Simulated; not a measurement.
# Ge2Ag2Ba, r2SCAN: a self-consistent calculation at fixed positions

Program: an electronic-structure code (development build), plane waves with its own PAW datasets. The cell is disordered. It was generated, and needn't be a real material.

## Input

Lengths are in Å, energies in eV and positions fractional. Keys for the starting density, mixing and convergence are left out.

```yaml
crystal:
  lattice:
    - [4.778819, 0.702809, 0.3786]
    - [0.918141, 5.166933, -0.255652]
    - [0.279358, 0.498354, 4.921224]
  atoms:
    - { symbol: Ge, position: [0.779039, 0.552924, 0.110645] }
    - { symbol: Ge, position: [0.796459, 0.746229, 0.545033] }
    - { symbol: Ag, position: [0.004705, 0.041096, 0.806764] }
    - { symbol: Ag, position: [0.371259, 0.018161, 0.264373] }
    - { symbol: Ba, position: [0.37593, 0.434243, 0.750763] }
kpoints:
  mp_grid: { grid: [4, 4, 4], shift: [0.0, 0.0, 0.0] }
magnetization:
  spin_polarized: false
scf:
  occupations: { method: tetrahedron }
  lower_state_search: "off"
hamiltonian:
  pseudopotentials: { kind: paw }
  xc: r2scan
basis:
  ecutwfc: 500
```

## Result

- Free energy: -29777.0559 eV per cell, -5955.4112 eV per atom (its zero depends on the PAW datasets)
- Valence electrons: 76
- k-points at the start of the run: 36
- Spin: not polarised

Electrons near each atom are the smooth valence density's integral over a sphere (radii in Å: Ge 1.40, Ag 1.40, Ba 1.40). The spheres may overlap, only waves up to 11 Å⁻¹ are summed, and the values aren't ionic charges.

| Atom | Electrons |
|---|---|
| Ge 1 | 12.88 |
| Ge 2 | 12.96 |
| Ag 3 | 18.11 |
| Ag 4 | 18.02 |
| Ba 5 | 7.52 |

Long-wave Fourier components of the smooth valence density, as the integral over the cell of the density times exp(-iG·r), in electrons:

| h k l | d, Å | Re | Im |
|---|---|---|---|
| 0 1 0 | 4.993 | 14.2 | 7.35 |
| 0 0 1 | 4.899 | 1.90 | 1.09 |
| 1 0 0 | 4.562 | 6.11 | 6.61 |
| 1 1 0 | 4.039 | -11.4 | -15.7 |
| 1 0 1 | 3.591 | 1.59 | 18.4 |
| 0 1 1 | 3.524 | -1.21 | -7.51 |
| 0 1 -1 | 3.470 | -6.74 | -9.69 |
| 1 1 1 | 3.342 | -4.15 | 14.5 |
| 1 0 -1 | 3.133 | 6.82 | -19.1 |
| 1 -1 0 | 2.948 | 18.1 | -18.4 |
| 1 1 -1 | 2.931 | 23.9 | -31.5 |
| 1 -1 1 | 2.619 | -19.7 | 18.7 |
| 1 2 0 | 2.542 | 4.71 | -16.8 |
| 0 2 0 | 2.496 | 19.8 | -11.9 |

This state isn't known to be the ground state.
